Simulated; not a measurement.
# Ca4Ga4Si4, PBE with spin-orbit coupling: a self-consistent calculation at fixed positions

Program: an electronic-structure code (development build), plane waves with its own PAW datasets. The cell is a known structure type with other elements put in, at an estimated volume. It was generated, and needn't be a real material.

## Input

Lengths are in Å, energies in eV and positions fractional. Keys for the starting density, mixing and convergence are left out.

```yaml
crystal:
  lattice:
    - [4.154047, 0.0, 0.0]
    - [-2.077024, 3.597513, 0.0]
    - [0.0, 0.0, 17.02422]
  atoms:
    - { symbol: Ca, position: [0.0, 0.0, 0.25] }
    - { symbol: Ca, position: [0.0, 0.0, 0.75] }
    - { symbol: Ga, position: [0.3333, 0.6667, 0.1467] }
    - { symbol: Ga, position: [0.6666, 0.3333, 0.6467] }
    - { symbol: Ga, position: [0.3333, 0.6667, 0.3533] }
    - { symbol: Ga, position: [0.6667, 0.3334, 0.8533] }
    - { symbol: Si, position: [0.3333, 0.6667, 0.6145] }
    - { symbol: Si, position: [0.6666, 0.3333, 0.1145] }
    - { symbol: Si, position: [0.3333, 0.6667, 0.8855] }
    - { symbol: Si, position: [0.6667, 0.3334, 0.3855] }
    - { symbol: Ca, position: [0.0, 0.0, 0.0] }
    - { symbol: Ca, position: [0.0, 0.0, 0.5] }
kpoints:
  mp_grid: { grid: [5, 5, 1], shift: [0.0, 0.0, 0.0] }
magnetization:
  noncollinear: true
  spin_orbit: true
scf:
  occupations: { method: fermi_dirac, width: 0.0543 }
hamiltonian:
  pseudopotentials: { kind: paw_fr }
  xc: pbe
basis:
  ecutwfc: 420
```

## Result

- Free energy: -24948.4704 eV per cell, -2079.0392 eV per atom (its zero depends on the PAW datasets)
- Energy extrapolated to zero smearing: -24948.4455 eV per cell
- Valence electrons: 108
- k-points at the start of the run: 9
- Spin: spinor wavefunctions, with every site's spin moment under 0.01 μB

Electrons near each atom are the smooth valence density's integral over a sphere (radii in Å: Ca 1.40, Ga 1.40, Si 1.40). The spheres may overlap, only waves up to 11 Å⁻¹ are summed, and the values aren't ionic charges.

| Atom | Electrons |
|---|---|
| Ca 1 | 8.55 |
| Ca 2 | 8.55 |
| Ga 3 | 12.22 |
| Ga 4 | 12.22 |
| Ga 5 | 12.22 |
| Ga 6 | 12.22 |
| Si 7 | 3.37 |
| Si 8 | 3.37 |
| Si 9 | 3.37 |
| Si 10 | 3.37 |
| Ca 11 | 8.47 |
| Ca 12 | 8.47 |

Long-wave Fourier components of the smooth valence density, as the integral over the cell of the density times exp(-iG·r), in electrons:

| h k l | d, Å | Re | Im |
|---|---|---|---|
| 0 0 2 | 8.512 | -11.5 | 0.00 |
| 0 0 4 | 4.256 | -15.9 | 0.00 |
| 1 0 0 | 3.598 | 2.30 | 0.00 |
| 0 1 0 | 3.598 | 2.30 | 0.00 |
| 1 -1 0 | 3.598 | 2.30 | -0.01 |
| 1 0 1 | 3.520 | -23.5 | 0.00 |
| 1 0 -1 | 3.520 | 23.5 | 0.01 |
| 0 1 1 | 3.520 | 23.5 | 0.00 |
| 0 1 -1 | 3.520 | -23.5 | 0.01 |
| 1 -1 1 | 3.520 | 23.5 | 0.01 |
| 1 -1 -1 | 3.520 | -23.5 | -0.01 |
| 1 0 2 | 3.314 | 4.76 | 0.01 |
| 1 0 -2 | 3.314 | 4.77 | -0.01 |
| 0 1 2 | 3.314 | 4.76 | -0.01 |

This state isn't known to be the ground state.
